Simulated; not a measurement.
# MnV, r2SCAN: a self-consistent calculation at fixed positions

Program: an electronic-structure code (development build), plane waves with its own PAW datasets. The cell matches entry 1522977 of the Crystallography Open Database, at 1.006 times its volume per atom.

## Input

Lengths are in Å, energies in eV and positions fractional. Keys for the starting density, mixing and convergence are left out.

```yaml
crystal:
  lattice:
    - [2.905769, 0.0, 0.0]
    - [0.0, 2.905769, 0.0]
    - [0.0, 0.0, 2.905769]
  atoms:
    - { symbol: Mn, position: [0.0, 0.0, 0.0] }
    - { symbol: V, position: [0.5, 0.5, 0.5] }
kpoints:
  mp_grid: { grid: [6, 6, 6], shift: [0.5, 0.5, 0.5] }
magnetization:
  spin_polarized: false
scf:
  occupations: { method: fermi_dirac, width: 0.0155 }
  lower_state_search: "off"
hamiltonian:
  pseudopotentials: { kind: paw }
  xc: r2scan
basis:
  ecutwfc: 500
```

## Result

- Free energy: -6821.2649 eV per cell, -3410.6325 eV per atom (its zero depends on the PAW datasets)
- Energy extrapolated to zero smearing: -6821.2643 eV per cell
- Valence electrons: 28
- k-points at the start of the run: 10
- Spin: not polarised

Electrons near each atom are the smooth valence density's integral over a sphere (radii in Å: Mn 1.40, V 1.40). The spheres may overlap, only waves up to 11 Å⁻¹ are summed, and the values aren't ionic charges.

| Atom | Electrons |
|---|---|
| Mn 1 | 15.02 |
| V 2 | 12.56 |

Long-wave Fourier components of the smooth valence density, as its integral over the cell times exp(-iG·r), in electrons:

| h k l | d, Å | Re | Im |
|---|---|---|---|
| 0 0 1 | 2.906 | 2.10 | 0.00 |
| 0 1 0 | 2.906 | 2.10 | 0.00 |
| 1 0 0 | 2.906 | 2.10 | 0.00 |
| 0 1 1 | 2.055 | 13.4 | 0.00 |
| 0 1 -1 | 2.055 | 13.4 | 0.00 |
| 1 0 1 | 2.055 | 13.4 | 0.00 |
| 1 0 -1 | 2.055 | 13.4 | 0.00 |
| 1 1 0 | 2.055 | 13.4 | 0.00 |
| 1 -1 0 | 2.055 | 13.4 | 0.00 |
| 1 1 1 | 1.678 | 1.57 | 0.00 |
| 1 1 -1 | 1.678 | 1.57 | 0.00 |
| 1 -1 1 | 1.678 | 1.57 | 0.00 |
| 1 -1 -1 | 1.678 | 1.57 | 0.00 |
| 0 0 2 | 1.453 | 8.32 | 0.00 |

This state isn't known to be the ground state.
